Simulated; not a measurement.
# Ca4Sn2S10, r2SCAN: a self-consistent calculation at fixed positions

Program: an electronic-structure code (development build), plane waves with its own PAW datasets. The cell is a known structure type with other elements put in, at an estimated volume. It was generated, and needn't be a real material.

## Input

Lengths are in Å, energies in eV and positions fractional. Keys for the starting density, mixing and convergence are left out.

```yaml
crystal:
  lattice:
    - [7.670516, 0.0, 0.0]
    - [0.0, 11.071376, 0.0]
    - [0.0, 0.0, 3.87587]
  atoms:
    - { symbol: Ca, position: [0.43909, 0.16988, 0.5] }
    - { symbol: Ca, position: [0.56091, 0.83012, 0.5] }
    - { symbol: Ca, position: [0.93909, 0.33012, 0.5] }
    - { symbol: Ca, position: [0.06091, 0.66988, 0.5] }
    - { symbol: Sn, position: [0.0, 0.0, 0.0] }
    - { symbol: Sn, position: [0.5, 0.5, 0.0] }
    - { symbol: S, position: [0.8162, 0.0772, 0.5] }
    - { symbol: S, position: [0.1838, 0.9228, 0.5] }
    - { symbol: S, position: [0.3162, 0.4228, 0.5] }
    - { symbol: S, position: [0.6838, 0.5772, 0.5] }
    - { symbol: S, position: [0.1544, 0.20048, 0.0] }
    - { symbol: S, position: [0.8456, 0.79952, 0.0] }
    - { symbol: S, position: [0.6544, 0.29952, 0.0] }
    - { symbol: S, position: [0.3456, 0.70048, 0.0] }
    - { symbol: S, position: [0.5, 0.0, 0.0] }
    - { symbol: S, position: [0.0, 0.5, 0.0] }
kpoints:
  mp_grid: { grid: [3, 2, 5], shift: [0.5, 0.0, 0.0] }
magnetization:
  spin_polarized: false
scf:
  occupations: { method: fermi_dirac, width: 0.0415 }
  lower_state_search: "off"
hamiltonian:
  pseudopotentials: { kind: paw }
  xc: r2scan
basis:
  ecutwfc: 500
```

## Result

- Free energy: -28440.4983 eV per cell, -1777.5311 eV per atom (its zero depends on the PAW datasets)
- Energy extrapolated to zero smearing: -28440.4596 eV per cell
- Valence electrons: 128
- k-points at the start of the run: 12
- Spin: not polarised

Electrons near each atom are the smooth valence density's integral over a sphere (radii in Å: Ca 1.40, Sn 1.40, S 1.32). The spheres may overlap, only waves up to 11 Å⁻¹ are summed, and the values aren't ionic charges.

| Atom | Electrons |
|---|---|
| Ca 1 | 8.46 |
| Ca 2 | 8.46 |
| Ca 3 | 8.46 |
| Ca 4 | 8.46 |
| Sn 5 | 12.27 |
| Sn 6 | 12.27 |
| S 7 | 5.31 |
| S 8 | 5.31 |
| S 9 | 5.31 |
| S 10 | 5.31 |
| S 11 | 5.34 |
| S 12 | 5.34 |
| S 13 | 5.34 |
| S 14 | 5.34 |
| S 15 | 5.24 |
| S 16 | 5.24 |

Long-wave Fourier components of the smooth valence density, as its integral over the cell times exp(-iG·r), in electrons:

| h k l | d, Å | Re | Im |
|---|---|---|---|
| 1 1 0 | 6.305 | 9.44 | 0.00 |
| 1 -1 0 | 6.305 | 9.44 | 0.00 |
| 0 2 0 | 5.536 | 10.4 | 0.00 |
| 1 2 0 | 4.489 | -4.92 | 0.00 |
| 1 -2 0 | 4.489 | 4.92 | 0.00 |
| 0 0 1 | 3.876 | -0.05 | 0.00 |
| 2 0 0 | 3.835 | 30.9 | 0.00 |
| 2 1 0 | 3.624 | 8.02 | 0.00 |
| 2 -1 0 | 3.624 | -8.02 | 0.00 |
| 1 3 0 | 3.326 | 28.7 | 0.00 |
| 1 -3 0 | 3.326 | 28.7 | 0.00 |
| 1 1 1 | 3.302 | 19.8 | 0.00 |
| 1 1 -1 | 3.302 | 19.8 | 0.00 |
| 1 -1 1 | 3.302 | 19.8 | 0.00 |

This state isn't known to be the ground state.
